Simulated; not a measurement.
# Gd2S4Rb2, PBE with spin-orbit coupling: a self-consistent calculation at fixed positions

Program: an electronic-structure code (development build), plane waves with its own PAW datasets. The cell is a known structure type with other elements put in, at an estimated volume. It was generated, and needn't be a real material.

## Input

Lengths are in Å, energies in eV and positions fractional. Keys for the starting density, mixing and convergence are left out.

```yaml
crystal:
  lattice:
    - [4.2547026, 0.0, 0.0]
    - [-2.1273518, 3.68468575, 0.0]
    - [-4.2547036, 2.45645783, 15.13971044]
  atoms:
    - { symbol: Gd, position: [0.5, 0.5, 0.25], spin: 7, spin_axis: [1.0, 0.0, 0.0] }
    - { symbol: Gd, position: [0.5, 0.5, 0.75], spin: 7, spin_axis: [1.0, 0.0, 0.0] }
    - { symbol: S, position: [0.2337, 0.7663, 0.35055] }
    - { symbol: S, position: [0.2337, 0.7663, 0.85055] }
    - { symbol: S, position: [0.7663, 0.2337, 0.14945] }
    - { symbol: S, position: [0.7663, 0.2337, 0.64945] }
    - { symbol: Rb, position: [0.0, 0.0, 0.0] }
    - { symbol: Rb, position: [0.0, 0.0, 0.5] }
kpoints:
  mp_grid: { grid: [5, 5, 2], shift: [0.5, 0.5, 0.5] }
magnetization:
  noncollinear: true
  spin_orbit: true
scf:
  occupations: { method: fermi_dirac }
hamiltonian:
  pseudopotentials: { kind: paw_fr }
  xc: pbe
basis:
  ecutwfc: 420
```

## Result

The moments were held by a constraint that the input above leaves out: spin_locking {"lock_directions": true}.

- Free energy: -28843.4175 eV per cell, -3605.4272 eV per atom (its zero depends on the PAW datasets)
- Energy extrapolated to zero smearing: -28843.4168 eV per cell
- Valence electrons: 78
- k-points at the start of the run: 25
- Spin: spinor wavefunctions
- Total spin moment of the cell: about (13.9, 0.0, 0.0) μB

Electrons near each atom are the smooth valence density's integral over a sphere (radii in Å: Gd 1.40, S 1.32, Rb 1.40). The spheres may overlap, only waves up to 11 Å⁻¹ are summed, and the values aren't ionic charges. The spin moments are the program's own, under a smooth weight round each atom that overlaps its neighbours', so an atom can show some of a neighbour's spin and they needn't add up to the total.

| Atom | Electrons | Spin moment (x, y, z), μB |
|---|---|---|
| Gd 1 | 15.55 | 6.59, 0.00, 0.00 |
| Gd 2 | 15.55 | 6.59, 0.00, 0.00 |
| S 3 | 5.32 | 0.00, 0.00, 0.00 |
| S 4 | 5.32 | 0.00, 0.00, 0.00 |
| S 5 | 5.32 | 0.00, 0.00, 0.00 |
| S 6 | 5.32 | 0.00, 0.00, 0.00 |
| Rb 7 | 7.48 | 0.00, 0.00, 0.00 |
| Rb 8 | 7.48 | 0.00, 0.00, 0.00 |

Long-wave Fourier components of the smooth valence density, as its integral over the cell times exp(-iG·r), in electrons:

| h k l | d, Å | Re | Im |
|---|---|---|---|
| 0 0 2 | 7.570 | -23.3 | 0.00 |
| 0 0 4 | 3.785 | 23.0 | 0.00 |
| 0 1 0 | 3.637 | -12.0 | 0.00 |
| 1 0 0 | 3.637 | -12.0 | 0.00 |
| 1 -1 -2 | 3.637 | -12.0 | 0.00 |
| 0 1 2 | 3.505 | 20.0 | 0.00 |
| 1 0 -2 | 3.505 | 20.0 | 0.00 |
| 1 -1 0 | 3.505 | 20.0 | 0.00 |
| 0 1 -2 | 3.091 | 40.4 | 0.00 |
| 1 0 2 | 3.091 | 40.4 | 0.00 |
| 1 -1 -4 | 3.091 | 40.4 | 0.00 |
| 0 1 4 | 2.861 | -7.30 | 0.00 |
| 1 0 -4 | 2.861 | -7.30 | 0.00 |
| 1 -1 2 | 2.861 | -7.30 | 0.00 |
